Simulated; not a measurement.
# Au2F12CaBa3Zr2S7, PBE: a self-consistent calculation at fixed positions

Program: an electronic-structure code (development build), plane waves with its own PAW datasets. The cell is a stack of two films. It was generated, and needn't be a real material.

## Input

Lengths are in Å, energies in eV and positions fractional. Keys for the starting density, mixing and convergence are left out.

```yaml
crystal:
  lattice:
    - [5.062845, 0.098666, 0.041063]
    - [-0.098666, -5.062152, -0.035461]
    - [0.176661, 0.152562, 21.569363]
  atoms:
    - { symbol: Au, position: [0.845336, 0.116923, 0.053139] }
    - { symbol: Au, position: [0.319472, 0.607623, 0.20521] }
    - { symbol: F, position: [0.097729, 0.355886, 0.050225] }
    - { symbol: F, position: [0.01463, 0.891326, 0.215995] }
    - { symbol: F, position: [0.596043, 0.84484, 0.04721] }
    - { symbol: F, position: [0.614034, 0.345004, 0.214239] }
    - { symbol: F, position: [0.82283, 0.129861, 0.347228] }
    - { symbol: F, position: [0.308958, 0.566425, 0.300056] }
    - { symbol: F, position: [0.785347, 0.118858, 0.133538] }
    - { symbol: F, position: [0.338401, 0.586965, 0.136174] }
    - { symbol: Ca, position: [0.349778, 0.085034, 0.327017] }
    - { symbol: F, position: [0.611783, 0.364126, 0.04246] }
    - { symbol: F, position: [0.084709, 0.337209, 0.220518] }
    - { symbol: F, position: [0.103816, 0.825174, 0.041915] }
    - { symbol: F, position: [0.641731, 0.873987, 0.212398] }
    - { symbol: Ba, position: [0.498926, 0.646951, 0.695822] }
    - { symbol: Ba, position: [0.446179, 0.603533, 0.481575] }
    - { symbol: Ba, position: [0.493758, 0.574003, 0.912008] }
    - { symbol: Zr, position: [0.02346, 0.152678, 0.820814] }
    - { symbol: Zr, position: [0.967408, 0.174045, 0.579343] }
    - { symbol: S, position: [0.97382, 0.654124, 0.804399] }
    - { symbol: S, position: [0.46372, 0.143956, 0.81747] }
    - { symbol: S, position: [0.955428, 0.640358, 0.57963] }
    - { symbol: S, position: [0.484617, 0.130174, 0.576694] }
    - { symbol: S, position: [0.00776, 0.15767, 0.937247] }
    - { symbol: S, position: [0.979802, 0.094567, 0.470059] }
    - { symbol: S, position: [0.978365, 0.146224, 0.703592] }
kpoints:
  mp_grid: { grid: [4, 4, 1], shift: [0.5, 0.5, 0.0] }
magnetization:
  spin_polarized: false
scf:
  occupations: { method: fermi_dirac, width: 0.0171 }
  lower_state_search: "off"
hamiltonian:
  pseudopotentials: { kind: paw }
  xc: pbe
total_charge: 1
basis:
  ecutwfc: 420
```

## Result

- Free energy: -70350.9076 eV per cell, -2605.5892 eV per atom (its zero depends on the PAW datasets)
- Energy extrapolated to zero smearing: -70350.8974 eV per cell
- Valence electrons: 227
- k-points at the start of the run: 8
- Spin: not polarised

Electrons near each atom are the smooth valence density's integral over a sphere (radii in Å: Au 1.40, F 0.96, Ca 1.40, Ba 1.40, Zr 1.40, S 1.32). The spheres may overlap, only waves up to 11 Å⁻¹ are summed, and the values aren't ionic charges.

| Atom | Electrons |
|---|---|
| Au 1 | 19.58 |
| Au 2 | 19.90 |
| F 3 | 6.85 |
| F 4 | 6.54 |
| F 5 | 6.74 |
| F 6 | 6.57 |
| F 7 | 6.62 |
| F 8 | 6.70 |
| F 9 | 6.76 |
| F 10 | 7.35 |
| Ca 11 | 8.16 |
| F 12 | 6.78 |
| F 13 | 6.72 |
| F 14 | 6.62 |
| F 15 | 6.58 |
| Ba 16 | 7.27 |
| Ba 17 | 7.29 |
| Ba 18 | 7.30 |
| Zr 19 | 10.18 |
| Zr 20 | 10.14 |
| S 21 | 5.36 |
| S 22 | 5.52 |
| S 23 | 5.43 |
| S 24 | 5.41 |
| S 25 | 5.26 |
| S 26 | 5.29 |
| S 27 | 5.31 |

Long-wave Fourier components of the smooth valence density, as its integral over the cell times exp(-iG·r), in electrons:

| h k l | d, Å | Re | Im |
|---|---|---|---|
| 0 0 1 | 21.566 | 36.2 | -38.1 |
| 0 0 2 | 10.783 | -10.5 | -37.7 |
| 0 0 3 | 7.189 | -13.7 | 7.60 |
| 0 0 4 | 5.391 | 19.7 | -28.2 |
| 1 0 0 | 5.059 | 12.1 | -1.32 |
| 0 1 0 | 5.059 | 8.73 | -21.9 |
| 1 0 1 | 4.943 | -6.15 | 23.5 |
| 0 1 -1 | 4.940 | -6.57 | -8.85 |
| 0 1 1 | 4.910 | 7.11 | 3.67 |
| 1 0 -1 | 4.908 | 13.4 | -4.80 |
| 1 0 2 | 4.609 | 21.9 | 18.5 |
| 0 1 -2 | 4.604 | 8.41 | -16.4 |
| 0 1 2 | 4.556 | 17.5 | -7.46 |
| 1 0 -2 | 4.553 | 0.15 | 26.9 |

This state isn't known to be the ground state.
